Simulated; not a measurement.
# O8Nb2K4Mg2, r2SCAN: a self-consistent calculation at fixed positions

Program: an electronic-structure code (development build), plane waves with its own PAW datasets. The cell is a known structure type with other elements put in, then strained and with its atoms displaced. It was generated, and needn't be a real material.

## Input

Lengths are in Å, energies in eV and positions fractional. Keys for the starting density, mixing and convergence are left out.

```yaml
crystal:
  lattice:
    - [4.398306, 4.087254, 0.134454]
    - [4.379798, -4.067284, -0.044753]
    - [-0.049059, -0.17409, -7.655049]
  atoms:
    - { symbol: O, position: [0.097453, 0.090216, 0.842566] }
    - { symbol: O, position: [0.905368, 0.913423, 0.169451] }
    - { symbol: O, position: [0.271942, 0.276248, 0.524741] }
    - { symbol: O, position: [0.717636, 0.720479, 0.465805] }
    - { symbol: O, position: [0.203344, 0.557933, 0.823562] }
    - { symbol: O, position: [0.43222, 0.796629, 0.178107] }
    - { symbol: O, position: [0.79698, 0.436045, 0.174997] }
    - { symbol: O, position: [0.564891, 0.206676, 0.83005] }
    - { symbol: Nb, position: [0.182231, 0.831119, 0.991771] }
    - { symbol: Nb, position: [0.818543, 0.176056, 0.002062] }
    - { symbol: K, position: [0.210558, 0.78488, 0.49495] }
    - { symbol: K, position: [0.781017, 0.216529, 0.506024] }
    - { symbol: Mg, position: [0.712516, 0.710691, 0.243232] }
    - { symbol: Mg, position: [0.284364, 0.278692, 0.756175] }
    - { symbol: K, position: [0.2874, 0.309832, 0.175804] }
    - { symbol: K, position: [0.697394, 0.722259, 0.82197] }
kpoints:
  mp_grid: { grid: [3, 3, 3], shift: [0.5, 0.0, 0.5] }
magnetization:
  spin_polarized: false
scf:
  occupations: { method: fermi_dirac }
  lower_state_search: "off"
hamiltonian:
  pseudopotentials: { kind: paw }
  xc: r2scan
basis:
  ecutwfc: 500
```

## Result

- Free energy: -23706.5107 eV per cell, -1481.6569 eV per atom (its zero depends on the PAW datasets)
- Energy extrapolated to zero smearing: -23706.4015 eV per cell
- Valence electrons: 130
- k-points at the start of the run: 14
- Spin: not polarised

Electrons near each atom are the smooth valence density's integral over a sphere (radii in Å: O 0.95, Nb 1.40, K 1.40, Mg 1.40). The spheres may overlap, only waves up to 11 Å⁻¹ are summed, and the values aren't ionic charges.

| Atom | Electrons |
|---|---|
| O 1 | 5.82 |
| O 2 | 5.72 |
| O 3 | 5.62 |
| O 4 | 5.64 |
| O 5 | 5.67 |
| O 6 | 5.70 |
| O 7 | 5.69 |
| O 8 | 5.73 |
| Nb 9 | 11.56 |
| Nb 10 | 11.56 |
| K 11 | 7.83 |
| K 12 | 7.83 |
| Mg 13 | 11.57 |
| Mg 14 | 11.42 |
| K 15 | 7.86 |
| K 16 | 7.86 |

Long-wave Fourier components of the smooth valence density, as its integral over the cell times exp(-iG·r), in electrons:

| h k l | d, Å | Re | Im |
|---|---|---|---|
| 0 0 1 | 7.649 | 19.2 | -0.20 |
| 1 0 0 | 5.984 | 4.15 | -0.44 |
| 0 1 0 | 5.960 | 5.36 | -0.30 |
| 1 0 -1 | 4.817 | -11.1 | 0.03 |
| 0 1 1 | 4.751 | 25.1 | 0.88 |
| 0 1 -1 | 4.653 | -9.59 | -2.06 |
| 1 0 1 | 4.615 | 23.9 | -0.50 |
| 1 1 0 | 4.389 | 1.56 | -0.71 |
| 1 -1 0 | 4.074 | 14.3 | 1.21 |
| 1 1 -1 | 3.834 | 24.2 | 0.27 |
| 0 0 2 | 3.824 | -0.83 | 1.58 |
| 1 1 1 | 3.780 | 0.49 | -0.56 |
| 1 -1 -1 | 3.664 | -4.75 | 0.83 |
| 1 -1 1 | 3.531 | -3.54 | 0.12 |

This state isn't known to be the ground state.
